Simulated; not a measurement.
# HgPd, a composed functional: a self-consistent calculation at fixed positions

Program: an electronic-structure code (development build), plane waves with its own PAW datasets. The cell is strained, with displaced atoms. It was generated, and needn't be a real material.

## Input

Lengths are in Å, energies in eV and positions fractional. Keys for the starting density, mixing and convergence are left out.

```yaml
crystal:
  lattice:
    - [3.125518, 0.024038, 0.008065]
    - [0.024038, 3.107095, -0.001313]
    - [0.009867, -0.001606, 3.794107]
  atoms:
    - { symbol: Hg, position: [0.01344, 0.998894, 0.0054] }
    - { symbol: Pd, position: [0.520891, 0.49911, 0.508836], spin: 1.0 }
kpoints:
  mp_grid: { grid: [4, 4, 3], shift: [0, 0, 0] }
magnetization:
  spin_polarized: true
scf:
  occupations: { method: fermi_dirac }
hamiltonian:
  pseudopotentials: { kind: paw }
  xc:
    exchange: pbe
    correlation: pbe
    exx: { coeff: 0.211, omega: 0.274 }
basis:
  ecutwfc: 420
```

## Result

The hybrid ran on the mesh above. Its free energy and density were then corrected to a 6×6×5 mesh, by adding the change that a PBE run showed between the two meshes.

- Free energy: -20791.6457 eV per cell, -10395.8229 eV per atom (its zero depends on the PAW datasets)
- Valence electrons: 38
- k-points at the start of the run: 26
- Spin: collinear, with every site's spin moment under 0.01 μB

Electrons near each atom are the smooth valence density's integral over a sphere (radii in Å: Hg 1.40, Pd 1.40). The spheres may overlap, only waves up to 11 Å⁻¹ are summed, and the values aren't ionic charges.

| Atom | Electrons |
|---|---|
| Hg 1 | 18.61 |
| Pd 2 | 17.20 |

Long-wave Fourier components of the smooth valence density, as its integral over the cell times exp(-iG·r), in electrons:

| h k l | d, Å | Re | Im |
|---|---|---|---|
| 0 0 1 | 3.794 | 1.05 | 0.26 |
| 1 0 0 | 3.125 | 0.91 | 0.49 |
| 0 1 0 | 3.107 | 0.84 | 0.02 |
| 1 0 1 | 2.418 | 19.4 | -2.96 |
| 1 0 -1 | 2.406 | 19.4 | -1.22 |
| 0 1 -1 | 2.405 | 19.4 | 0.99 |
| 0 1 1 | 2.403 | 19.4 | -0.74 |
| 1 1 0 | 2.220 | 17.6 | -1.78 |
| 1 -1 0 | 2.187 | 17.2 | -1.96 |
| 1 1 1 | 1.919 | 0.36 | 0.45 |
| 1 1 -1 | 1.914 | 0.29 | 0.17 |
| 1 -1 1 | 1.898 | 0.34 | 0.42 |
| 0 0 2 | 1.897 | 13.9 | -1.24 |
| 1 -1 -1 | 1.891 | 0.28 | 0.15 |

This state isn't known to be the ground state.
